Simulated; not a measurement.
# BaAlGeHPbPd3, r2SCAN: a self-consistent calculation at fixed positions

Program: an electronic-structure code (development build), plane waves with its own PAW datasets. The cell is a stack of two films. It was generated, and needn't be a real material.

## Input

Lengths are in Å, energies in eV and positions fractional. Keys for the starting density, mixing and convergence are left out.

```yaml
crystal:
  lattice:
    - [4.096703, -0.054801, 0.041347]
    - [-0.060513, 4.686586, -0.007643]
    - [0.084693, -0.014178, 8.26331]
  atoms:
    - { symbol: Ba, position: [0.914825, 0.172972, 0.410808] }
    - { symbol: Al, position: [0.475695, 0.725732, 0.270124] }
    - { symbol: Ge, position: [0.987809, 0.640478, 0.07377] }
    - { symbol: H, position: [0.421393, 0.055149, 0.244636] }
    - { symbol: Pb, position: [0.602494, 0.418212, 0.840843] }
    - { symbol: Pd, position: [0.596586, 0.917963, 0.652344], spin: 1.0 }
    - { symbol: Pd, position: [0.076215, 0.406395, 0.647553], spin: 1.0 }
    - { symbol: Pd, position: [0.082348, 0.907609, 0.828065], spin: 1.0 }
kpoints:
  mp_grid: { grid: [5, 4, 2], shift: [0.5, 0.0, 0.0] }
magnetization:
  spin_polarized: true
scf:
  occupations: { method: fermi_dirac }
hamiltonian:
  pseudopotentials: { kind: paw }
  xc: r2scan
basis:
  ecutwfc: 500
```

## Result

- Free energy: -43700.1228 eV per cell, -5462.5153 eV per atom (its zero depends on the PAW datasets)
- Energy extrapolated to zero smearing: -43700.0731 eV per cell
- Valence electrons: 96
- k-points at the start of the run: 22
- Spin: collinear, with every site's spin moment under 0.01 μB

Electrons near each atom are the smooth valence density's integral over a sphere (radii in Å: Ba 1.40, Al 1.40, Ge 1.40, H 0.66, Pb 1.40, Pd 1.40). The spheres may overlap, only waves up to 11 Å⁻¹ are summed, and the values aren't ionic charges.

| Atom | Electrons |
|---|---|
| Ba 1 | 7.75 |
| Al 2 | 2.19 |
| Ge 3 | 12.98 |
| H 4 | 0.73 |
| Pb 5 | 12.20 |
| Pd 6 | 17.49 |
| Pd 7 | 17.69 |
| Pd 8 | 17.48 |

Long-wave Fourier components of the smooth valence density, as its integral over the cell times exp(-iG·r), in electrons:

| h k l | d, Å | Re | Im |
|---|---|---|---|
| 0 0 1 | 8.262 | -0.71 | 39.2 |
| 0 1 0 | 4.685 | -0.04 | 6.98 |
| 0 0 2 | 4.131 | -13.6 | -10.3 |
| 1 0 0 | 4.095 | 19.3 | 3.42 |
| 0 1 -1 | 4.081 | -7.42 | 8.07 |
| 0 1 1 | 4.071 | -7.42 | 18.5 |
| 1 0 1 | 3.699 | 8.10 | -2.72 |
| 1 0 -1 | 3.640 | 5.94 | -1.71 |
| 1 -1 0 | 3.124 | -8.83 | -0.81 |
| 0 1 -2 | 3.103 | -13.1 | -7.72 |
| 0 1 2 | 3.094 | -1.25 | 9.10 |
| 1 1 0 | 3.044 | -8.64 | 4.15 |
| 1 -1 1 | 2.939 | 1.77 | -28.8 |
| 1 0 2 | 2.938 | 6.11 | -0.90 |

This state isn't known to be the ground state.
